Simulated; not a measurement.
# EuP2Mn2, PBE: a self-consistent calculation at fixed positions

Program: an electronic-structure code (development build), plane waves with its own PAW datasets. The cell is strained, with displaced atoms. It was generated, and needn't be a real material.

## Input

Lengths are in Å, energies in eV and positions fractional. Keys for the starting density, mixing and convergence are left out.

```yaml
crystal:
  lattice:
    - [2.032578, 3.592962, 0.0687]
    - [-1.98925, 3.567947, 0.072486]
    - [-0.006427, 0.138395, 7.084008]
  atoms:
    - { symbol: Eu, position: [0.968185, 0.959619, 0.990034] }
    - { symbol: P, position: [0.301457, 0.329664, 0.25053] }
    - { symbol: P, position: [0.683556, 0.629318, 0.761675] }
    - { symbol: Mn, position: [0.365365, 0.403286, 0.58097] }
    - { symbol: Mn, position: [0.660635, 0.660838, 0.370278] }
kpoints:
  mp_grid: { grid: [5, 5, 3], shift: [0.0, 0.5, 0.5] }
magnetization:
  spin_polarized: false
scf:
  occupations: { method: fermi_dirac, width: 0.0277 }
  lower_state_search: "off"
hamiltonian:
  pseudopotentials: { kind: paw }
  xc: pbe
basis:
  ecutwfc: 420
```

## Result

- Free energy: -18069.4727 eV per cell, -3613.8945 eV per atom (its zero depends on the PAW datasets)
- Energy extrapolated to zero smearing: -18069.4369 eV per cell
- Valence electrons: 57
- k-points at the start of the run: 38
- Spin: not polarised

Electrons near each atom are the smooth valence density's integral over a sphere (radii in Å: Eu 1.40, P 1.39, Mn 1.40). The spheres may overlap, only waves up to 11 Å⁻¹ are summed, and the values aren't ionic charges.

| Atom | Electrons |
|---|---|
| Eu 1 | 14.76 |
| P 2 | 4.63 |
| P 3 | 4.49 |
| Mn 4 | 14.31 |
| Mn 5 | 14.35 |

Long-wave Fourier components of the smooth valence density, as its integral over the cell times exp(-iG·r), in electrons:

| h k l | d, Å | Re | Im |
|---|---|---|---|
| 0 0 1 | 7.080 | -6.44 | -2.41 |
| 1 1 0 | 3.578 | 3.74 | 5.42 |
| 0 0 2 | 3.540 | 11.4 | 3.46 |
| 1 0 0 | 3.525 | -4.57 | 3.25 |
| 0 1 0 | 3.488 | -7.53 | 5.53 |
| 1 1 1 | 3.245 | 1.97 | 6.93 |
| 1 0 1 | 3.177 | 26.6 | 4.11 |
| 0 1 1 | 3.155 | 27.4 | 1.85 |
| 1 1 -1 | 3.144 | 20.1 | -3.58 |
| 1 0 -1 | 3.134 | 13.0 | 1.79 |
| 0 1 -1 | 3.103 | 14.6 | 1.66 |
| 1 1 2 | 2.567 | 25.3 | 4.94 |
| 1 0 2 | 2.520 | -8.25 | -1.21 |
| 0 1 2 | 2.511 | -7.24 | 1.38 |

This state isn't known to be the ground state.
